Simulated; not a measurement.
# Tm4Ir8, PBE: a self-consistent calculation at fixed positions

Program: an electronic-structure code (development build), plane waves with its own PAW datasets. The cell is strained, with displaced atoms. It was generated, and needn't be a real material.

## Input

Lengths are in Å, energies in eV and positions fractional. Keys for the starting density, mixing and convergence are left out.

```yaml
crystal:
  lattice:
    - [-3.635879, 7.473521, 3.71243]
    - [3.639209, -0.06645, 3.84866]
    - [3.606441, 3.738882, -0.033681]
  atoms:
    - { symbol: Tm, position: [0.012186, 0.031705, 0.983983] }
    - { symbol: Tm, position: [0.499765, 0.526753, 0.010699] }
    - { symbol: Tm, position: [0.122091, 0.377255, 0.226915] }
    - { symbol: Tm, position: [0.618437, 0.883219, 0.239885] }
    - { symbol: Ir, position: [0.320798, 0.906943, 0.639006] }
    - { symbol: Ir, position: [0.800436, 0.407219, 0.638355] }
    - { symbol: Ir, position: [0.063824, 0.69612, 0.670345] }
    - { symbol: Ir, position: [0.559725, 0.181954, 0.579792] }
    - { symbol: Ir, position: [0.312669, 0.926936, 0.173687] }
    - { symbol: Ir, position: [0.791756, 0.398833, 0.188791] }
    - { symbol: Ir, position: [0.300343, 0.455132, 0.569513] }
    - { symbol: Ir, position: [0.808373, 0.925743, 0.620846] }
kpoints:
  mp_grid: { grid: [2, 4, 4], shift: [0.5, 0.0, 0.5] }
magnetization:
  spin_polarized: false
scf:
  occupations: { method: fermi_dirac }
  lower_state_search: "off"
hamiltonian:
  pseudopotentials: { kind: paw }
  xc: pbe
basis:
  ecutwfc: 420
```

## Result

- Free energy: -147132.2851 eV per cell, -12261.0238 eV per atom (its zero depends on the PAW datasets)
- Energy extrapolated to zero smearing: -147131.4684 eV per cell
- Valence electrons: 228
- k-points at the start of the run: 16
- Spin: not polarised

Electrons near each atom are the smooth valence density's integral over a sphere (radii in Å: Tm 1.40, Ir 1.40). The spheres may overlap, only waves up to 11 Å⁻¹ are summed, and the values aren't ionic charges.

| Atom | Electrons |
|---|---|
| Tm 1 | 21.00 |
| Tm 2 | 21.09 |
| Tm 3 | 21.05 |
| Tm 4 | 21.08 |
| Ir 5 | 16.39 |
| Ir 6 | 16.21 |
| Ir 7 | 16.23 |
| Ir 8 | 16.46 |
| Ir 9 | 16.35 |
| Ir 10 | 16.49 |
| Ir 11 | 16.33 |
| Ir 12 | 16.21 |

Long-wave Fourier components of the smooth valence density, as its integral over the cell times exp(-iG·r), in electrons:

| h k l | d, Å | Re | Im |
|---|---|---|---|
| 1 0 0 | 8.544 | -3.65 | -1.28 |
| 0 1 0 | 4.636 | 1.82 | -0.34 |
| 1 0 1 | 4.538 | 5.67 | 6.89 |
| 0 1 1 | 4.394 | -9.03 | 5.04 |
| 1 -1 0 | 4.373 | -7.87 | 12.3 |
| 0 0 1 | 4.322 | -3.48 | -8.12 |
| 1 1 1 | 4.274 | -2.76 | -4.67 |
| 2 0 0 | 4.272 | -1.13 | -8.51 |
| 1 1 0 | 3.830 | 8.51 | -6.37 |
| 2 0 1 | 3.753 | 10.8 | -7.95 |
| 1 -1 -1 | 3.622 | 4.76 | 5.60 |
| 2 1 1 | 3.428 | -5.08 | 5.83 |
| 2 -1 0 | 3.421 | 7.94 | -0.84 |
| 1 0 -1 | 3.412 | 5.68 | -11.5 |

This state isn't known to be the ground state.
